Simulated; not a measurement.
# Ag5Sr, PBE: a self-consistent calculation at fixed positions

Program: an electronic-structure code (development build), plane waves with its own PAW datasets. The cell is a known structure type with other elements put in, then strained and with its atoms displaced. It was generated, and needn't be a real material.

## Input

Lengths are in Å, energies in eV and positions fractional. Keys for the starting density, mixing and convergence are left out.

```yaml
crystal:
  lattice:
    - [5.734536, -0.017469, -0.0003]
    - [-2.882397, 4.988192, 0.008515]
    - [-0.000231, 0.00745, 4.436644]
  atoms:
    - { symbol: Ag, position: [0.301496, 0.654685, 0.026165] }
    - { symbol: Ag, position: [0.637989, 0.307634, 0.000258] }
    - { symbol: Sr, position: [0.989242, 0.98826, 0.010071] }
    - { symbol: Ag, position: [0.482342, 0.99496, 0.516881] }
    - { symbol: Ag, position: [0.495862, 0.471337, 0.473414] }
    - { symbol: Ag, position: [0.005099, 0.497537, 0.496139] }
kpoints:
  mp_grid: { grid: [4, 4, 4], shift: [0.5, 0.5, 0.5] }
magnetization:
  spin_polarized: false
scf:
  occupations: { method: fermi_dirac }
  lower_state_search: "off"
hamiltonian:
  pseudopotentials: { kind: paw }
  xc: pbe
basis:
  ecutwfc: 420
```

## Result

- Free energy: -41497.7249 eV per cell, -6916.2875 eV per atom (its zero depends on the PAW datasets)
- Energy extrapolated to zero smearing: -41497.6850 eV per cell
- Valence electrons: 105
- k-points at the start of the run: 32
- Spin: not polarised

Electrons near each atom are the smooth valence density's integral over a sphere (radii in Å: Ag 1.40, Sr 1.40). The spheres may overlap, only waves up to 11 Å⁻¹ are summed, and the values aren't ionic charges.

| Atom | Electrons |
|---|---|
| Ag 1 | 18.17 |
| Ag 2 | 18.18 |
| Sr 3 | 7.99 |
| Ag 4 | 18.16 |
| Ag 5 | 18.16 |
| Ag 6 | 18.16 |

Long-wave Fourier components of the smooth valence density, as its integral over the cell times exp(-iG·r), in electrons:

| h k l | d, Å | Re | Im |
|---|---|---|---|
| 1 -1 0 | 4.983 | -26.9 | -4.32 |
| 0 1 0 | 4.979 | -23.8 | -3.89 |
| 1 0 0 | 4.956 | -24.7 | -5.28 |
| 0 0 1 | 4.437 | -8.88 | -4.32 |
| 0 1 1 | 3.318 | 7.39 | 5.84 |
| 1 -1 -1 | 3.316 | 2.74 | 3.54 |
| 1 -1 1 | 3.311 | 5.79 | -1.07 |
| 1 0 1 | 3.308 | 3.33 | 1.16 |
| 0 1 -1 | 3.307 | 4.62 | -3.98 |
| 1 0 -1 | 3.303 | 7.25 | -0.61 |
| 1 -2 0 | 2.881 | 17.1 | 1.18 |
| 2 -1 0 | 2.867 | 15.5 | 11.4 |
| 1 1 0 | 2.865 | 15.1 | 8.97 |
| 2 -2 0 | 2.491 | 26.5 | -3.88 |

This state isn't known to be the ground state.
